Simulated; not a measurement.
# Sb2Cu4, r2SCAN: a self-consistent calculation at fixed positions

Program: an electronic-structure code (development build), plane waves with its own PAW datasets. The cell is a known structure type with other elements put in, then strained and with its atoms displaced. It was generated, and needn't be a real material.

## Input

Lengths are in Å, energies in eV and positions fractional. Keys for the starting density, mixing and convergence are left out.

```yaml
crystal:
  lattice:
    - [-0.05569, 3.94263, 0.012077]
    - [3.864902, -0.05569, -0.04904]
    - [2.000472, 1.919862, -7.632711]
  atoms:
    - { symbol: Sb, position: [0.187387, 0.127431, 0.748293] }
    - { symbol: Sb, position: [0.889014, 0.829173, 0.260987] }
    - { symbol: Cu, position: [0.504698, 0.992682, 0.990127] }
    - { symbol: Cu, position: [0.056492, 0.482682, 0.992023] }
    - { symbol: Cu, position: [0.371961, 0.269984, 0.354499] }
    - { symbol: Cu, position: [0.637215, 0.670433, 0.645958] }
kpoints:
  mp_grid: { grid: [5, 5, 3], shift: [0.5, 0.0, 0.5] }
magnetization:
  spin_polarized: false
scf:
  occupations: { method: fermi_dirac }
  lower_state_search: "off"
hamiltonian:
  pseudopotentials: { kind: paw }
  xc: r2scan
basis:
  ecutwfc: 500
```

## Result

- Free energy: -39520.7909 eV per cell, -6586.7985 eV per atom (its zero depends on the PAW datasets)
- Energy extrapolated to zero smearing: -39520.7469 eV per cell
- Valence electrons: 106
- k-points at the start of the run: 38
- Spin: not polarised

Electrons near each atom are the smooth valence density's integral over a sphere (radii in Å: Sb 1.40, Cu 1.40). The spheres may overlap, only waves up to 11 Å⁻¹ are summed, and the values aren't ionic charges.

| Atom | Electrons |
|---|---|
| Sb 1 | 13.26 |
| Sb 2 | 13.03 |
| Cu 3 | 18.43 |
| Cu 4 | 18.42 |
| Cu 5 | 18.15 |
| Cu 6 | 18.27 |

Long-wave Fourier components of the smooth valence density, as its integral over the cell times exp(-iG·r), in electrons:

| h k l | d, Å | Re | Im |
|---|---|---|---|
| 0 0 1 | 7.612 | 13.0 | 2.09 |
| 1 0 0 | 3.821 | -10.4 | -7.48 |
| 1 0 1 | 3.810 | 9.52 | -9.55 |
| 0 0 2 | 3.806 | 2.54 | 4.84 |
| 0 1 1 | 3.767 | -1.37 | -2.39 |
| 0 1 0 | 3.722 | 2.65 | -1.15 |
| 1 0 -1 | 3.121 | 13.5 | -2.13 |
| 0 1 2 | 3.112 | 17.3 | 3.95 |
| 1 0 2 | 3.104 | 14.4 | -2.46 |
| 0 1 -1 | 3.037 | 12.5 | 1.64 |
| 1 -1 0 | 2.799 | 13.9 | -4.27 |
| 1 1 1 | 2.720 | 15.2 | 3.87 |
| 1 -1 -1 | 2.646 | -32.1 | 10.1 |
| 1 -1 1 | 2.608 | -50.0 | 11.0 |

This state isn't known to be the ground state.
